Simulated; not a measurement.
# CaTiO3, r2SCAN: a self-consistent calculation at fixed positions

Program: an electronic-structure code (development build), plane waves with its own PAW datasets. The cell is strained, with displaced atoms. It was generated, and needn't be a real material.

## Input

Lengths are in Å, energies in eV and positions fractional. Keys for the starting density, mixing and convergence are left out.

```yaml
crystal:
  lattice:
    - [3.779057, -0.00956, 0.047543]
    - [-0.00956, 3.914881, 0.057855]
    - [0.047543, 0.057855, 4.001535]
  atoms:
    - { symbol: Ca, position: [0.983317, 0.976236, 0.011055] }
    - { symbol: Ti, position: [0.511765, 0.505561, 0.490062] }
    - { symbol: O, position: [0.989893, 0.498807, 0.495882] }
    - { symbol: O, position: [0.481437, 0.005349, 0.492789] }
    - { symbol: O, position: [0.506394, 0.49827, 0.992772] }
kpoints:
  mp_grid: { grid: [5, 5, 5], shift: [0.5, 0.0, 0.0] }
magnetization:
  spin_polarized: false
scf:
  occupations: { method: fermi_dirac }
  lower_state_search: "off"
hamiltonian:
  pseudopotentials: { kind: paw }
  xc: r2scan
basis:
  ecutwfc: 500
```

## Result

- Free energy: -6040.7115 eV per cell, -1208.1423 eV per atom (its zero depends on the PAW datasets)
- Energy extrapolated to zero smearing: -6040.7115 eV per cell
- Valence electrons: 40
- k-points at the start of the run: 63
- Spin: not polarised

Electrons near each atom are the smooth valence density's integral over a sphere (radii in Å: Ca 1.40, Ti 1.40, O 0.95). The spheres may overlap, only waves up to 11 Å⁻¹ are summed, and the values aren't ionic charges.

| Atom | Electrons |
|---|---|
| Ca 1 | 8.31 |
| Ti 2 | 12.12 |
| O 3 | 5.81 |
| O 4 | 5.75 |
| O 5 | 5.74 |

Long-wave Fourier components of the smooth valence density, as the integral over the cell of the density times exp(-iG·r), in electrons:

| h k l | d, Å | Re | Im |
|---|---|---|---|
| 0 0 1 | 3.999 | -6.99 | -1.16 |
| 0 1 0 | 3.914 | -7.01 | 1.04 |
| 1 0 0 | 3.778 | -6.85 | 1.26 |
| 0 1 1 | 2.839 | 7.72 | 0.46 |
| 1 0 1 | 2.781 | 7.55 | 0.38 |
| 0 1 -1 | 2.757 | 7.40 | 0.89 |
| 1 -1 0 | 2.726 | 7.49 | -1.60 |
| 1 0 -1 | 2.713 | 7.29 | 0.49 |
| 1 1 0 | 2.711 | 7.23 | -0.22 |
| 1 1 1 | 2.284 | 9.43 | 1.93 |
| 1 -1 -1 | 2.255 | 9.38 | 0.81 |
| 1 -1 1 | 2.249 | 9.25 | 0.37 |
| 1 1 -1 | 2.205 | 8.96 | 2.26 |
| 0 0 2 | 2.000 | 17.4 | 0.82 |

This state isn't known to be the ground state.
